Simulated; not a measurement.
# SbCs2I6, PBE: a self-consistent calculation at fixed positions

Program: an electronic-structure code (development build), plane waves with its own PAW datasets. The cell is a known structure type with other elements put in, then strained and with its atoms displaced. It was generated, and needn't be a real material.

## Input

Lengths are in Å, energies in eV and positions fractional. Keys for the starting density, mixing and convergence are left out.

```yaml
crystal:
  lattice:
    - [0.007108, 5.904565, 5.913343]
    - [5.884724, 0.020388, 5.900063]
    - [5.889674, 5.896234, 0.015438]
  atoms:
    - { symbol: Sb, position: [0.969181, 0.997414, 0.991156] }
    - { symbol: Cs, position: [0.258276, 0.285271, 0.175206] }
    - { symbol: Cs, position: [0.735766, 0.806719, 0.752764] }
    - { symbol: I, position: [0.744869, 0.303101, 0.194715] }
    - { symbol: I, position: [0.301674, 0.7435, 0.22594] }
    - { symbol: I, position: [0.252294, 0.788171, 0.734403] }
    - { symbol: I, position: [0.767262, 0.252022, 0.762271] }
    - { symbol: I, position: [0.273466, 0.242531, 0.744392] }
    - { symbol: I, position: [0.737754, 0.729377, 0.295459] }
kpoints:
  mp_grid: { grid: [3, 3, 3], shift: [0.0, 0.5, 0.5] }
magnetization:
  spin_polarized: false
scf:
  occupations: { method: fermi_dirac }
  lower_state_search: "off"
hamiltonian:
  pseudopotentials: { kind: paw }
  xc: pbe
basis:
  ecutwfc: 420
```

## Result

- Free energy: -62910.1518 eV per cell, -6990.0169 eV per atom (its zero depends on the PAW datasets)
- Energy extrapolated to zero smearing: -62910.0676 eV per cell
- Valence electrons: 135
- k-points at the start of the run: 14
- Spin: not polarised

Electrons near each atom are the smooth valence density's integral over a sphere (radii in Å: Sb 1.40, Cs 1.40, I 1.40). The spheres may overlap, only waves up to 11 Å⁻¹ are summed, and the values aren't ionic charges.

| Atom | Electrons |
|---|---|
| Sb 1 | 12.98 |
| Cs 2 | 6.68 |
| Cs 3 | 6.68 |
| I 4 | 15.06 |
| I 5 | 15.04 |
| I 6 | 15.10 |
| I 7 | 15.18 |
| I 8 | 15.07 |
| I 9 | 15.06 |

Long-wave Fourier components of the smooth valence density, as its integral over the cell times exp(-iG·r), in electrons:

| h k l | d, Å | Re | Im |
|---|---|---|---|
| 1 1 1 | 6.819 | 13.6 | 2.94 |
| 1 0 0 | 6.808 | 4.54 | 3.13 |
| 0 0 1 | 6.795 | 18.7 | 2.96 |
| 0 1 0 | 6.787 | 10.6 | 0.22 |
| 1 1 0 | 5.899 | 27.6 | -9.31 |
| 1 0 1 | 5.890 | 28.1 | 7.21 |
| 0 1 1 | 5.884 | 29.1 | 3.97 |
| 2 1 1 | 4.178 | -4.20 | 15.7 |
| 1 1 2 | 4.167 | -5.96 | -0.86 |
| 1 2 1 | 4.167 | -5.13 | 4.31 |
| 1 0 -1 | 4.165 | -5.45 | -3.45 |
| 1 -1 0 | 4.158 | -3.87 | 0.09 |
| 0 1 -1 | 4.158 | -8.74 | -22.0 |
| 2 2 1 | 3.562 | 14.6 | 3.71 |

This state isn't known to be the ground state.
